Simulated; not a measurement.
# MnCoGaFe, PBE: a self-consistent calculation at fixed positions

Program: an electronic-structure code (development build), plane waves with its own PAW datasets. The cell is a known structure type with other elements put in, at an estimated volume. It was generated, and needn't be a real material.

## Input

Lengths are in Å, energies in eV and positions fractional. Keys for the starting density, mixing and convergence are left out.

```yaml
crystal:
  lattice:
    - [3.67025409, 0.0, 0.0]
    - [0.0, 3.67025409, 0.0]
    - [0.0, 0.0, 3.67025409]
  atoms:
    - { symbol: Mn, position: [0.0, 0.0, 0.0], spin: 3.44, spin_axis: [0.0, 0.0, 1.0] }
    - { symbol: Co, position: [0.0, 0.5, 0.5], spin: 2.29, spin_axis: [0.50683, 0.0, -0.86205] }
    - { symbol: Ga, position: [0.5, 0.0, 0.5] }
    - { symbol: Fe, position: [0.5, 0.5, 0.0], spin: 3.06, spin_axis: [-0.87382, 0.0, 0.48625] }
kpoints:
  mp_grid: { grid: [5, 5, 5], shift: [0.5, 0.5, 0.5] }
magnetization:
  noncollinear: true
  spin_orbit: false
scf:
  occupations: { method: fermi_dirac }
hamiltonian:
  pseudopotentials: { kind: paw }
  xc: pbe
basis:
  ecutwfc: 420
```

## Result

The moments were held by a constraint that the input above leaves out: spin_locking {"lock_directions": true}.

- Free energy: -17288.7469 eV per cell, -4322.1867 eV per atom (its zero depends on the PAW datasets)
- Energy extrapolated to zero smearing: -17288.6775 eV per cell
- Valence electrons: 61
- k-points at the start of the run: 27
- Spin: spinor wavefunctions
- Total spin moment of the cell: about (-1.9, 0.0, 3.9) μB

Electrons near each atom are the smooth valence density's integral over a sphere (radii in Å: Mn 1.40, Co 1.39, Ga 1.40, Fe 1.40). The spheres may overlap, only waves up to 11 Å⁻¹ are summed, and the values aren't ionic charges. The spin moments are the program's own, under a smooth weight round each atom that overlaps its neighbours', so an atom can show some of a neighbour's spin and they needn't add up to the total.

| Atom | Electrons | Spin moment (x, y, z), μB |
|---|---|---|
| Mn 1 | 14.68 | -0.01, 0.00, 2.67 |
| Co 2 | 16.91 | -0.01, 0.00, 0.04 |
| Ga 3 | 12.53 | 0.01, 0.00, 0.00 |
| Fe 4 | 15.83 | -1.81, 0.00, 1.03 |

Long-wave Fourier components of the smooth valence density, as the integral over the cell of the density times exp(-iG·r), in electrons:

| h k l | d, Å | Re | Im |
|---|---|---|---|
| 0 0 1 | 3.670 | 0.41 | 0.00 |
| 0 1 0 | 3.670 | -4.83 | 0.00 |
| 1 0 0 | 3.670 | 2.74 | 0.00 |
| 0 1 1 | 2.595 | 2.24 | 0.00 |
| 0 1 -1 | 2.595 | 2.24 | 0.00 |
| 1 0 1 | 2.595 | -4.25 | 0.00 |
| 1 0 -1 | 2.595 | -4.25 | 0.00 |
| 1 1 0 | 2.595 | -0.16 | 0.00 |
| 1 -1 0 | 2.595 | -0.16 | 0.00 |
| 1 1 1 | 2.119 | 33.9 | 0.00 |
| 1 1 -1 | 2.119 | 33.9 | 0.00 |
| 1 -1 1 | 2.119 | 33.9 | 0.00 |
| 1 -1 -1 | 2.119 | 33.9 | 0.00 |
| 0 0 2 | 1.835 | 29.7 | 0.00 |
